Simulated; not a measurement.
# Cu2O4Cs4, r2SCAN +U: a self-consistent calculation at fixed positions

Program: an electronic-structure code (development build), plane waves with its own PAW datasets. The cell matches entry 1536867 of the Crystallography Open Database, at 1.009 times its volume per atom.

## Input

Lengths are in Å, energies in eV and positions fractional. Keys for the starting density, mixing and convergence are left out.

```yaml
crystal:
  lattice:
    - [-1.99424933, 1.99424933, 7.30054713]
    - [1.99424933, -1.99424933, 7.30054713]
    - [3.98849865, 3.98849865, -14.60109425]
  atoms:
    - { symbol: Cu, position: [0.0, 0.0, 0.0], spin: 1.0 }
    - { symbol: Cu, position: [0.0, 0.0, 0.5], spin: -1.0 }
    - { symbol: O, position: [0.0, 0.5, 0.25] }
    - { symbol: O, position: [0.0, 0.5, 0.75] }
    - { symbol: O, position: [0.5, 0.0, 0.25] }
    - { symbol: O, position: [0.5, 0.0, 0.75] }
    - { symbol: Cs, position: [0.25, 0.75, 0.25] }
    - { symbol: Cs, position: [0.25, 0.75, 0.75] }
    - { symbol: Cs, position: [0.75, 0.25, 0.25] }
    - { symbol: Cs, position: [0.75, 0.25, 0.75] }
kpoints:
  mp_grid: { grid: [5, 5, 3], shift: [0.5, 0.5, 0.5] }
magnetization:
  spin_polarized: true
scf:
  occupations: { method: gaussian, width: 0.0211 }
hamiltonian:
  pseudopotentials: { kind: paw }
  xc: r2scan
  hubbard:
    projectors: all-electron-ortho-atomic
    sites: [{ species: Cu, l: d, u_eff: 3.65 }]
total_charge: 1
basis:
  ecutwfc: 500
```

## Result

- Free energy: -38267.5696 eV per cell, -3826.7570 eV per atom (its zero depends on the PAW datasets)
- Energy extrapolated to zero smearing: -38267.5693 eV per cell
- Valence electrons: 97
- k-points at the start of the run: 24
- Spin: collinear
- Total spin moment of the cell: about 2.4 μB

Electrons near each atom are the smooth valence density's integral over a sphere (radii in Å: Cu 1.40, O 0.95, Cs 1.40). The spheres may overlap, only waves up to 11 Å⁻¹ are summed, and the values aren't ionic charges. The spin moments are the program's own, from other spheres that don't overlap.

| Atom | Electrons | Spin moment, μB |
|---|---|---|
| Cu 1 | 18.63 | 0.62 |
| Cu 2 | 18.60 | -0.62 |
| O 3 | 5.42 | 0.60 |
| O 4 | 5.42 | 0.60 |
| O 5 | 5.42 | 0.60 |
| O 6 | 5.42 | 0.60 |
| Cs 7 | 6.98 | -0.01 |
| Cs 8 | 6.98 | -0.01 |
| Cs 9 | 6.98 | -0.01 |
| Cs 10 | 6.98 | -0.01 |

Long-wave Fourier components of the smooth valence density, as its integral over the cell times exp(-iG·r), in electrons:

| h k l | d, Å | Re | Im |
|---|---|---|---|
| 1 1 -2 | 7.301 | 30.5 | 0.00 |
| 0 1 0 | 3.848 | 31.5 | 0.00 |
| 0 1 -2 | 3.848 | 31.5 | 0.00 |
| 1 0 0 | 3.848 | 31.5 | 0.00 |
| 1 0 -2 | 3.848 | 31.5 | 0.00 |
| 2 2 -4 | 3.650 | 68.0 | 0.00 |
| 1 2 -4 | 3.085 | 29.1 | 0.00 |
| 1 2 -2 | 3.085 | 29.1 | 0.00 |
| 2 1 -4 | 3.085 | 29.1 | 0.00 |
| 2 1 -2 | 3.085 | 29.1 | 0.00 |
| 1 -1 0 | 2.820 | 0.93 | 0.00 |
| 0 0 2 | 2.820 | 0.94 | 0.00 |
| 0 2 -2 | 2.631 | 19.4 | 0.00 |
| 2 0 -2 | 2.631 | 19.4 | 0.00 |

This state isn't known to be the ground state.
